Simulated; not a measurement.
# S8Sc4Ru2, LDA: a self-consistent calculation at fixed positions

Program: an electronic-structure code (development build), plane waves with its own PAW datasets. The cell is a known structure type with other elements put in, at an estimated volume. It was generated, and needn't be a real material.

## Input

Lengths are in Å, energies in eV and positions fractional. Keys for the starting density, mixing and convergence are left out.

```yaml
crystal:
  lattice:
    - [0.0, 5.26379, 5.26379]
    - [5.26379, 0.0, 5.26379]
    - [5.26379, 5.26379, 0.0]
  atoms:
    - { symbol: S, position: [0.25737, 0.25737, 0.25737] }
    - { symbol: S, position: [0.27211, 0.74263, 0.74263] }
    - { symbol: S, position: [0.25737, 0.25737, 0.72789] }
    - { symbol: S, position: [0.74263, 0.27211, 0.74263] }
    - { symbol: S, position: [0.72789, 0.25737, 0.25737] }
    - { symbol: S, position: [0.74263, 0.74263, 0.74263] }
    - { symbol: S, position: [0.25737, 0.72789, 0.25737] }
    - { symbol: S, position: [0.74263, 0.74263, 0.27211] }
    - { symbol: Sc, position: [0.5, 0.5, 0.5] }
    - { symbol: Sc, position: [0.0, 0.5, 0.5] }
    - { symbol: Sc, position: [0.5, 0.5, 0.0] }
    - { symbol: Sc, position: [0.5, 0.0, 0.5] }
    - { symbol: Ru, position: [0.125, 0.125, 0.125] }
    - { symbol: Ru, position: [0.875, 0.875, 0.875] }
kpoints:
  mp_grid: { grid: [3, 3, 3], shift: [0.0, 0.0, 0.0] }
magnetization:
  spin_polarized: false
scf:
  occupations: { method: fermi_dirac }
  lower_state_search: "off"
hamiltonian:
  pseudopotentials: { kind: paw }
  xc: lda
basis:
  ecutwfc: 420
```

## Result

- Free energy: -26844.8838 eV per cell, -1917.4917 eV per atom (its zero depends on the PAW datasets)
- Energy extrapolated to zero smearing: -26844.6911 eV per cell
- Valence electrons: 124
- k-points at the start of the run: 4
- Spin: not polarised

Electrons near each atom are the smooth valence density's integral over a sphere (radii in Å: S 1.32, Sc 1.40, Ru 1.40). The spheres may overlap, only waves up to 11 Å⁻¹ are summed, and the values aren't ionic charges.

| Atom | Electrons |
|---|---|
| S 1 | 5.40 |
| S 2 | 5.40 |
| S 3 | 5.40 |
| S 4 | 5.40 |
| S 5 | 5.40 |
| S 6 | 5.40 |
| S 7 | 5.40 |
| S 8 | 5.40 |
| Sc 9 | 9.69 |
| Sc 10 | 9.69 |
| Sc 11 | 9.69 |
| Sc 12 | 9.69 |
| Ru 13 | 14.94 |
| Ru 14 | 14.94 |

Long-wave Fourier components of the smooth valence density, as its integral over the cell times exp(-iG·r), in electrons:

| h k l | d, Å | Re | Im |
|---|---|---|---|
| 0 0 1 | 6.078 | -1.58 | 0.00 |
| 0 1 0 | 6.078 | -1.58 | 0.00 |
| 1 0 0 | 6.078 | -1.58 | 0.00 |
| 1 1 1 | 6.078 | 1.58 | 0.00 |
| 0 1 -1 | 3.722 | 22.7 | 0.00 |
| 1 0 -1 | 3.722 | 22.7 | 0.00 |
| 1 1 2 | 3.722 | -22.7 | 0.00 |
| 1 -1 0 | 3.722 | 22.7 | 0.00 |
| 1 2 1 | 3.722 | -22.7 | 0.00 |
| 2 1 1 | 3.722 | -22.7 | 0.00 |
| 0 1 2 | 3.174 | -26.9 | 0.00 |
| 0 2 1 | 3.174 | -26.9 | 0.00 |
| 1 0 2 | 3.174 | -26.9 | 0.00 |
| 1 1 -1 | 3.174 | 26.9 | 0.00 |

This state isn't known to be the ground state.
